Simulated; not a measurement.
# PdAg, BLYP with spin-orbit coupling: a self-consistent calculation at fixed positions

Program: an electronic-structure code (development build), plane waves with its own PAW datasets. The cell is a known structure type with other elements put in, at an estimated volume. It was generated, and needn't be a real material.

## Input

Lengths are in Å, energies in eV and positions fractional. Keys for the starting density, mixing and convergence are left out.

```yaml
crystal:
  lattice:
    - [3.186231, 0.0, 0.0]
    - [0.0, 3.186231, 0.0]
    - [0.0, 0.0, 3.186231]
  atoms:
    - { symbol: Pd, position: [0.5, 0.5, 0.5] }
    - { symbol: Ag, position: [0.0, 0.0, 0.0] }
kpoints:
  mp_grid: { grid: [6, 6, 6], shift: [0.5, 0.5, 0.5] }
magnetization:
  noncollinear: true
  spin_orbit: true
scf:
  occupations: { method: gaussian, width: 0.0328 }
hamiltonian:
  pseudopotentials: { kind: paw_fr }
  xc: blyp
basis:
  ecutwfc: 420
```

## Result

- Free energy: -14597.7308 eV per cell, -7298.8654 eV per atom (its zero depends on the PAW datasets)
- Energy extrapolated to zero smearing: -14597.7288 eV per cell
- Valence electrons: 37
- k-points at the start of the run: 10
- Spin: spinor wavefunctions, with every site's spin moment under 0.01 μB

Electrons near each atom are the smooth valence density's integral over a sphere (radii in Å: Pd 1.40, Ag 1.40). The spheres may overlap, only waves up to 11 Å⁻¹ are summed, and the values aren't ionic charges.

| Atom | Electrons |
|---|---|
| Pd 1 | 17.27 |
| Ag 2 | 18.19 |

Long-wave Fourier components of the smooth valence density, as the integral over the cell of the density times exp(-iG·r), in electrons:

| h k l | d, Å | Re | Im |
|---|---|---|---|
| 0 0 1 | 3.186 | 0.95 | 0.00 |
| 0 1 0 | 3.186 | 0.95 | 0.00 |
| 1 0 0 | 3.186 | 0.95 | 0.00 |
| 0 1 1 | 2.253 | 18.5 | 0.00 |
| 0 1 -1 | 2.253 | 18.5 | 0.00 |
| 1 0 1 | 2.253 | 18.5 | 0.00 |
| 1 0 -1 | 2.253 | 18.5 | 0.00 |
| 1 1 0 | 2.253 | 18.5 | 0.00 |
| 1 -1 0 | 2.253 | 18.5 | 0.00 |
| 1 1 1 | 1.840 | 0.91 | 0.00 |
| 1 1 -1 | 1.840 | 0.91 | 0.00 |
| 1 -1 1 | 1.840 | 0.91 | 0.00 |
| 1 -1 -1 | 1.840 | 0.91 | 0.00 |
| 0 0 2 | 1.593 | 10.6 | 0.00 |

This state isn't known to be the ground state.
